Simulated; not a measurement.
# BaCd4As3, PBE: a self-consistent calculation at fixed positions

Program: an electronic-structure code (development build), plane waves with its own PAW datasets. The cell is a known structure type with other elements put in, then strained and with its atoms displaced. It was generated, and needn't be a real material.

## Input

Lengths are in Å, energies in eV and positions fractional. Keys for the starting density, mixing and convergence are left out.

```yaml
crystal:
  lattice:
    - [4.477416, 0.005712, 0.005806]
    - [-2.233761, 3.88037, 0.006183]
    - [-2.221081, 1.320425, 12.234884]
  atoms:
    - { symbol: Ba, position: [0.47831, 0.490369, 0.503896] }
    - { symbol: Cd, position: [0.078286, 0.903895, 0.257591] }
    - { symbol: Cd, position: [0.909334, 0.09572, 0.741482] }
    - { symbol: Cd, position: [0.317307, 0.70517, 0.904464] }
    - { symbol: Cd, position: [0.702352, 0.305831, 0.089869] }
    - { symbol: As, position: [0.247885, 0.774019, 0.687617] }
    - { symbol: As, position: [0.759692, 0.207271, 0.303077] }
    - { symbol: As, position: [0.028198, 0.019662, 0.998122] }
kpoints:
  mp_grid: { grid: [5, 5, 2], shift: [0.5, 0.5, 0.5] }
magnetization:
  spin_polarized: false
scf:
  occupations: { method: fermi_dirac }
  lower_state_search: "off"
hamiltonian:
  pseudopotentials: { kind: paw }
  xc: pbe
basis:
  ecutwfc: 420
```

## Result

- Free energy: -53538.3092 eV per cell, -6692.2886 eV per atom (its zero depends on the PAW datasets)
- Energy extrapolated to zero smearing: -53538.2572 eV per cell
- Valence electrons: 135
- k-points at the start of the run: 25
- Spin: not polarised

Electrons near each atom are the smooth valence density's integral over a sphere (radii in Å: Ba 1.40, Cd 1.40, As 1.40). The spheres may overlap, only waves up to 11 Å⁻¹ are summed, and the values aren't ionic charges.

| Atom | Electrons |
|---|---|
| Ba 1 | 7.36 |
| Cd 2 | 18.78 |
| Cd 3 | 18.77 |
| Cd 4 | 18.73 |
| Cd 5 | 18.75 |
| As 6 | 14.14 |
| As 7 | 14.14 |
| As 8 | 14.02 |

Long-wave Fourier components of the smooth valence density, as its integral over the cell times exp(-iG·r), in electrons:

| h k l | d, Å | Re | Im |
|---|---|---|---|
| 0 0 1 | 12.235 | 25.5 | 0.67 |
| 0 0 2 | 6.117 | -20.8 | -0.93 |
| 0 0 3 | 4.078 | 27.0 | 2.43 |
| 1 0 0 | 3.864 | 23.1 | -1.04 |
| 0 1 0 | 3.860 | 27.3 | -1.08 |
| 1 -1 -1 | 3.853 | 27.2 | -0.20 |
| 0 1 1 | 3.803 | -14.4 | -2.65 |
| 1 0 -1 | 3.796 | -16.4 | 2.27 |
| 1 -1 0 | 3.791 | -16.9 | 2.74 |
| 1 0 1 | 3.582 | 26.3 | -2.19 |
| 0 1 -1 | 3.570 | 24.0 | -0.96 |
| 1 -1 -2 | 3.570 | 27.9 | -4.09 |
| 0 1 2 | 3.439 | -37.3 | -0.09 |
| 1 -1 1 | 3.426 | -36.7 | -2.16 |

This state isn't known to be the ground state.
